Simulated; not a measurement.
# Ca2Al2N12, a composed functional: a self-consistent calculation at fixed positions

Program: an electronic-structure code (development build), plane waves with its own PAW datasets. The cell is a known structure type with other elements put in, at an estimated volume. It was generated, and needn't be a real material.

## Input

Lengths are in Å, energies in eV and positions fractional. Keys for the starting density, mixing and convergence are left out.

```yaml
crystal:
  lattice:
    - [4.872997, 0.0, 0.0]
    - [0.0, 4.872997, 0.0]
    - [0.0, 0.0, 7.130189]
  atoms:
    - { symbol: Ca, position: [0.0, 0.0, 0.5] }
    - { symbol: Ca, position: [0.0, 0.0, 0.0] }
    - { symbol: Al, position: [0.5, 0.5, 0.75] }
    - { symbol: Al, position: [0.5, 0.5, 0.25] }
    - { symbol: "N", position: [0.2103, 0.255, 0.3184] }
    - { symbol: "N", position: [0.745, 0.2103, 0.8184] }
    - { symbol: "N", position: [0.7897, 0.745, 0.3184] }
    - { symbol: "N", position: [0.255, 0.7897, 0.8184] }
    - { symbol: "N", position: [0.7897, 0.745, 0.6816] }
    - { symbol: "N", position: [0.255, 0.7897, 0.1816] }
    - { symbol: "N", position: [0.2103, 0.255, 0.6816] }
    - { symbol: "N", position: [0.745, 0.2103, 0.1816] }
    - { symbol: "N", position: [0.344, 0.6769, 0.5] }
    - { symbol: "N", position: [0.3231, 0.344, 0.0] }
    - { symbol: "N", position: [0.656, 0.3231, 0.5] }
    - { symbol: "N", position: [0.6769, 0.656, 0.0] }
kpoints:
  mp_grid: { grid: [4, 4, 3], shift: [0.0, 0.0, 0.5] }
magnetization:
  spin_polarized: false
scf:
  occupations: { method: fermi_dirac, width: 0.0226 }
  lower_state_search: "off"
hamiltonian:
  pseudopotentials: { kind: paw }
  xc: { exchange: { rpw86: 0.69, slater: 0.31 }, correlation: pbe }
basis:
  ecutwfc: 420
```

## Result

- Free energy: -9234.9900 eV per cell, -577.1869 eV per atom (its zero depends on the PAW datasets)
- Energy extrapolated to zero smearing: -9234.9792 eV per cell
- Valence electrons: 86
- k-points at the start of the run: 12
- Spin: not polarised

Electrons near each atom are the smooth valence density's integral over a sphere (radii in Å: Ca 1.40, Al 1.40, N 1.02). The spheres may overlap, only waves up to 11 Å⁻¹ are summed, and the values aren't ionic charges.

| Atom | Electrons |
|---|---|
| Ca 1 | 9.48 |
| Ca 2 | 9.48 |
| Al 3 | 3.79 |
| Al 4 | 3.79 |
| N 5 | 4.45 |
| N 6 | 4.45 |
| N 7 | 4.45 |
| N 8 | 4.45 |
| N 9 | 4.45 |
| N 10 | 4.45 |
| N 11 | 4.45 |
| N 12 | 4.45 |
| N 13 | 4.39 |
| N 14 | 4.39 |
| N 15 | 4.39 |
| N 16 | 4.39 |

Long-wave Fourier components of the smooth valence density, as its integral over the cell times exp(-iG·r), in electrons:

| h k l | d, Å | Re | Im |
|---|---|---|---|
| 0 1 0 | 4.873 | 7.65 | 0.00 |
| 1 0 0 | 4.873 | 7.65 | 0.00 |
| 0 1 1 | 4.023 | 0.95 | 0.00 |
| 0 1 -1 | 4.023 | 0.95 | 0.00 |
| 1 0 1 | 4.023 | -0.95 | 0.00 |
| 1 0 -1 | 4.023 | -0.95 | 0.00 |
| 0 0 2 | 3.565 | 6.70 | 0.00 |
| 1 1 0 | 3.446 | 17.6 | 0.00 |
| 1 -1 0 | 3.446 | 17.6 | 0.00 |
| 1 1 1 | 3.102 | 0.98 | 0.00 |
| 1 1 -1 | 3.102 | 0.98 | 0.00 |
| 1 -1 1 | 3.102 | -0.98 | 0.00 |
| 1 -1 -1 | 3.102 | -0.98 | 0.00 |
| 0 1 2 | 2.877 | 3.95 | 0.00 |

This state isn't known to be the ground state.
